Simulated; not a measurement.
# Pd3Nd, r2SCAN: a self-consistent calculation at fixed positions

Program: an electronic-structure code (development build), plane waves with its own PAW datasets. The cell matches entry 1522672 of the Crystallography Open Database, at 1.005 times its volume per atom.

## Input

Lengths are in Å, energies in eV and positions fractional. Keys for the starting density, mixing and convergence are left out.

```yaml
crystal:
  lattice:
    - [4.136544, 0.0, 0.0]
    - [0.0, 4.136544, 0.0]
    - [0.0, 0.0, 4.136544]
  atoms:
    - { symbol: Pd, position: [0.0, 0.5, 0.5] }
    - { symbol: Pd, position: [0.5, 0.0, 0.5] }
    - { symbol: Pd, position: [0.5, 0.5, 0.0] }
    - { symbol: Nd, position: [0.0, 0.0, 0.0] }
kpoints:
  mp_grid: { grid: [4, 4, 4], shift: [0.0, 0.0, 0.0] }
magnetization:
  spin_polarized: false
scf:
  occupations: { method: gaussian, width: 0.0208 }
  lower_state_search: standard
hamiltonian:
  pseudopotentials: { kind: paw }
  xc: r2scan
basis:
  ecutwfc: 500
```

## Result

- Free energy: -28302.6518 eV per cell, -7075.6630 eV per atom (its zero depends on the PAW datasets)
- Energy extrapolated to zero smearing: -28302.6464 eV per cell
- Valence electrons: 68
- k-points at the start of the run: 36 (the crystal's symmetry wasn't imposed)
- Spin: not polarised

Electrons near each atom are the smooth valence density's integral over a sphere (radii in Å: Pd 1.40, Nd 1.40). The spheres may overlap, only waves up to 11 Å⁻¹ are summed, and the values aren't ionic charges.

| Atom | Electrons |
|---|---|
| Pd 1 | 17.35 |
| Pd 2 | 17.35 |
| Pd 3 | 17.35 |
| Nd 4 | 11.67 |

Long-wave Fourier components of the smooth valence density, as its integral over the cell times exp(-iG·r), in electrons:

| h k l | d, Å | Re | Im |
|---|---|---|---|
| 0 0 1 | 4.136 | -5.21 | 0.00 |
| 0 1 0 | 4.136 | -5.21 | 0.00 |
| 1 0 0 | 4.136 | -5.21 | 0.00 |
| 0 1 1 | 2.925 | -5.14 | 0.00 |
| 0 1 -1 | 2.925 | -5.14 | 0.00 |
| 1 0 1 | 2.925 | -5.14 | 0.00 |
| 1 0 -1 | 2.925 | -5.14 | 0.00 |
| 1 1 0 | 2.925 | -5.14 | 0.00 |
| 1 -1 0 | 2.925 | -5.14 | 0.00 |
| 1 1 1 | 2.388 | 32.7 | 0.00 |
| 1 1 -1 | 2.388 | 32.7 | 0.00 |
| 1 -1 1 | 2.388 | 32.7 | 0.00 |
| 1 -1 -1 | 2.388 | 32.7 | 0.00 |
| 0 0 2 | 2.068 | 26.7 | 0.00 |

This state isn't known to be the ground state.
